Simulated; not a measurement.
# C2, a composed functional: a self-consistent calculation at fixed positions

Program: an electronic-structure code (development build), plane waves with its own PAW datasets. The cell is a known structure type with other elements put in, then strained and with its atoms displaced. It was generated, and needn't be a real material.

## Input

Lengths are in Å, energies in eV and positions fractional. Keys for the starting density, mixing and convergence are left out.

```yaml
crystal:
  lattice:
    - [1.062014, 1.829173, -0.00824]
    - [-1.210421, 1.914856, 0.009761]
    - [-0.028316, 0.001381, 3.760869]
  atoms:
    - { symbol: C, position: [0.392231, 0.359364, 0.250971] }
    - { symbol: C, position: [0.625616, 0.787985, 0.703826] }
kpoints:
  mp_grid: { grid: [9, 9, 5], shift: [0.0, 0.5, 0.5] }
magnetization:
  spin_polarized: false
scf:
  occupations: { method: gaussian, width: 0.0109 }
  lower_state_search: "off"
hamiltonian:
  pseudopotentials: { kind: paw }
  xc: { exchange: slater, correlation: vwn5 }
basis:
  ecutwfc: 420
```

## Result

- Free energy: -477.0067 eV per cell, -238.5033 eV per atom (its zero depends on the PAW datasets)
- Energy extrapolated to zero smearing: -477.0067 eV per cell
- Valence electrons: 8
- k-points at the start of the run: 203
- Spin: not polarised

Electrons near each atom are the smooth valence density's integral over a sphere (radii in Å: C 1.06). The spheres may overlap, only waves up to 11 Å⁻¹ are summed, and the values aren't ionic charges.

| Atom | Electrons |
|---|---|
| C 1 | 3.25 |
| C 2 | 3.25 |

Long-wave Fourier components of the smooth valence density, as its integral over the cell times exp(-iG·r), in electrons:

| h k l | d, Å | Re | Im |
|---|---|---|---|
| 0 0 1 | 3.760 | -0.74 | -0.11 |
| 0 1 0 | 2.008 | -0.42 | 0.21 |
| 0 0 2 | 1.880 | -1.62 | -0.47 |
| 1 0 0 | 1.875 | -1.30 | 0.07 |
| 1 1 0 | 1.868 | -0.74 | 0.42 |
| 0 1 1 | 1.782 | -1.39 | 0.46 |
| 0 1 -1 | 1.761 | 1.21 | -0.84 |
| 1 0 -1 | 1.687 | 0.96 | -0.19 |
| 1 1 -1 | 1.673 | -0.76 | 0.59 |
| 1 1 1 | 1.673 | 1.07 | -0.42 |
| 1 0 1 | 1.669 | -0.66 | -0.06 |
| 0 1 2 | 1.382 | 0.27 | -0.05 |
| 0 1 -2 | 1.363 | 0.02 | -0.02 |
| 1 0 -2 | 1.336 | 0.20 | -0.07 |

This state isn't known to be the ground state.
